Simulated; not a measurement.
# Gd4Rb2Cu2S8, PBE: a self-consistent calculation at fixed positions

Program: an electronic-structure code (development build), plane waves with its own PAW datasets. The cell is strained, with displaced atoms. It was generated, and needn't be a real material.

## Input

Lengths are in Å, energies in eV and positions fractional. Keys for the starting density, mixing and convergence are left out.

```yaml
crystal:
  lattice:
    - [3.986768, -0.003831, -0.002296]
    - [1.999945, -6.827214, 0.009932]
    - [0.007923, 0.022329, -13.739317]
  atoms:
    - { symbol: Gd, position: [0.383291, 0.295277, 0.938665] }
    - { symbol: Gd, position: [0.656675, 0.737457, 0.440799] }
    - { symbol: Gd, position: [0.668103, 0.70875, 0.067504] }
    - { symbol: Gd, position: [0.399861, 0.250343, 0.566612] }
    - { symbol: Rb, position: [0.131791, 0.780315, 0.753942] }
    - { symbol: Rb, position: [0.939757, 0.221041, 0.253626] }
    - { symbol: Cu, position: [0.812753, 0.338813, 0.75332] }
    - { symbol: Cu, position: [0.184579, 0.654682, 0.25407] }
    - { symbol: S, position: [0.429921, 0.148531, 0.746227] }
    - { symbol: S, position: [0.56956, 0.857672, 0.249692] }
    - { symbol: S, position: [0.266601, 0.486364, 0.38632] }
    - { symbol: S, position: [0.763346, 0.542485, 0.895102] }
    - { symbol: S, position: [0.72705, 0.522981, 0.611631] }
    - { symbol: S, position: [0.242134, 0.485873, 0.11362] }
    - { symbol: S, position: [0.017125, 0.00335, 0.003155] }
    - { symbol: S, position: [0.98724, 0.004132, 0.503555] }
kpoints:
  mp_grid: { grid: [5, 3, 2], shift: [0.0, 0.0, 0.0] }
magnetization:
  spin_polarized: false
scf:
  occupations: { method: fermi_dirac }
  lower_state_search: "off"
hamiltonian:
  pseudopotentials: { kind: paw }
  xc: pbe
basis:
  ecutwfc: 420
```

## Result

- Free energy: -64326.8646 eV per cell, -4020.4290 eV per atom (its zero depends on the PAW datasets)
- Energy extrapolated to zero smearing: -64325.2208 eV per cell
- Valence electrons: 176
- k-points at the start of the run: 16
- Spin: not polarised

Electrons near each atom are the smooth valence density's integral over a sphere (radii in Å: Gd 1.40, Rb 1.40, Cu 1.40, S 1.32). The spheres may overlap, only waves up to 11 Å⁻¹ are summed, and the values aren't ionic charges.

| Atom | Electrons |
|---|---|
| Gd 1 | 15.84 |
| Gd 2 | 15.85 |
| Gd 3 | 15.95 |
| Gd 4 | 15.89 |
| Rb 5 | 7.49 |
| Rb 6 | 7.50 |
| Cu 7 | 18.64 |
| Cu 8 | 18.84 |
| S 9 | 5.45 |
| S 10 | 5.40 |
| S 11 | 5.49 |
| S 12 | 5.48 |
| S 13 | 5.41 |
| S 14 | 5.55 |
| S 15 | 5.25 |
| S 16 | 5.39 |

Long-wave Fourier components of the smooth valence density, as its integral over the cell times exp(-iG·r), in electrons:

| h k l | d, Å | Re | Im |
|---|---|---|---|
| 0 0 1 | 13.739 | -0.16 | -0.16 |
| 0 0 2 | 6.870 | -3.02 | -0.32 |
| 0 1 0 | 6.825 | -30.3 | 0.51 |
| 0 1 -1 | 6.120 | -51.2 | -1.39 |
| 0 1 1 | 6.105 | 38.5 | 1.23 |
| 0 1 -2 | 4.850 | 11.6 | 2.65 |
| 0 1 2 | 4.834 | 9.25 | -1.07 |
| 0 0 3 | 4.580 | 0.32 | 0.62 |
| 1 1 0 | 3.829 | -7.15 | 3.75 |
| 1 0 0 | 3.825 | -10.9 | 3.61 |
| 0 1 -3 | 3.809 | -24.3 | -2.16 |
| 0 1 3 | 3.797 | 19.3 | -2.04 |
| 1 1 1 | 3.688 | 11.5 | 3.53 |
| 1 1 -1 | 3.688 | -8.92 | -4.97 |

This state isn't known to be the ground state.
